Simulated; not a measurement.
# Ni2Sc2F4, r2SCAN: a self-consistent calculation at fixed positions

Program: an electronic-structure code (development build), plane waves with its own PAW datasets. The cell is a known structure type with other elements put in, at an estimated volume. It was generated, and needn't be a real material.

## Input

Lengths are in Å, energies in eV and positions fractional. Keys for the starting density, mixing and convergence are left out.

```yaml
crystal:
  lattice:
    - [1.65734341, 2.87060001, 0.0]
    - [-1.65734341, 2.87060001, 0.0]
    - [0.0, 0.0, 11.75557802]
  atoms:
    - { symbol: Ni, position: [0.3333, 0.3334, 0.25], spin: 2.0 }
    - { symbol: Ni, position: [0.6666, 0.6667, 0.75], spin: -2.0 }
    - { symbol: Sc, position: [0.0, 0.0, 0.0] }
    - { symbol: Sc, position: [0.0, 0.0, 0.5] }
    - { symbol: F, position: [0.3333, 0.3334, 0.08945] }
    - { symbol: F, position: [0.6666, 0.6667, 0.58945] }
    - { symbol: F, position: [0.3333, 0.3334, 0.41055] }
    - { symbol: F, position: [0.6667, 0.6667, 0.91055] }
kpoints:
  mp_grid: { grid: [6, 6, 2], shift: [0.0, 0.0, 0.0] }
magnetization:
  spin_polarized: true
scf:
  occupations: { method: gaussian, width: 0.0883 }
hamiltonian:
  pseudopotentials: { kind: paw }
  xc: r2scan
basis:
  ecutwfc: 500
```

## Result

- Free energy: -19213.5717 eV per cell, -2401.6965 eV per atom (its zero depends on the PAW datasets)
- Energy extrapolated to zero smearing: -19213.5690 eV per cell
- Valence electrons: 86
- k-points at the start of the run: 40
- Spin: collinear
- Total spin moment of the cell: about 0.0 μB

Electrons near each atom are the smooth valence density's integral over a sphere (radii in Å: Ni 1.38, Sc 1.40, F 0.96). The spheres may overlap, only waves up to 11 Å⁻¹ are summed, and the values aren't ionic charges. The spin moments are the program's own, from other spheres that don't overlap.

| Atom | Electrons | Spin moment, μB |
|---|---|---|
| Ni 1 | 17.56 | 0.94 |
| Ni 2 | 17.56 | -0.94 |
| Sc 3 | 9.78 | -0.53 |
| Sc 4 | 9.78 | 0.53 |
| F 5 | 6.82 | -0.01 |
| F 6 | 6.82 | 0.01 |
| F 7 | 6.82 | 0.04 |
| F 8 | 6.82 | -0.04 |

Long-wave Fourier components of the smooth valence density, as its integral over the cell times exp(-iG·r), in electrons:

| h k l | d, Å | Re | Im |
|---|---|---|---|
| 0 0 2 | 5.878 | -3.80 | 0.01 |
| 0 0 4 | 2.939 | 26.5 | 0.02 |
| 0 1 0 | 2.871 | -11.6 | 0.01 |
| 1 0 0 | 2.871 | -11.6 | -0.01 |
| 1 1 0 | 2.871 | -11.6 | 0.00 |
| 0 1 1 | 2.789 | -32.2 | 0.00 |
| 0 1 -1 | 2.789 | 32.2 | -0.02 |
| 1 0 1 | 2.789 | -32.2 | -0.02 |
| 1 0 -1 | 2.789 | 32.2 | 0.00 |
| 1 1 1 | 2.789 | 32.2 | 0.01 |
| 1 1 -1 | 2.789 | -32.2 | 0.01 |
| 0 1 2 | 2.579 | 19.3 | -0.01 |
| 0 1 -2 | 2.579 | 19.3 | 0.00 |
| 1 0 2 | 2.579 | 19.3 | 0.00 |

This state isn't known to be the ground state.
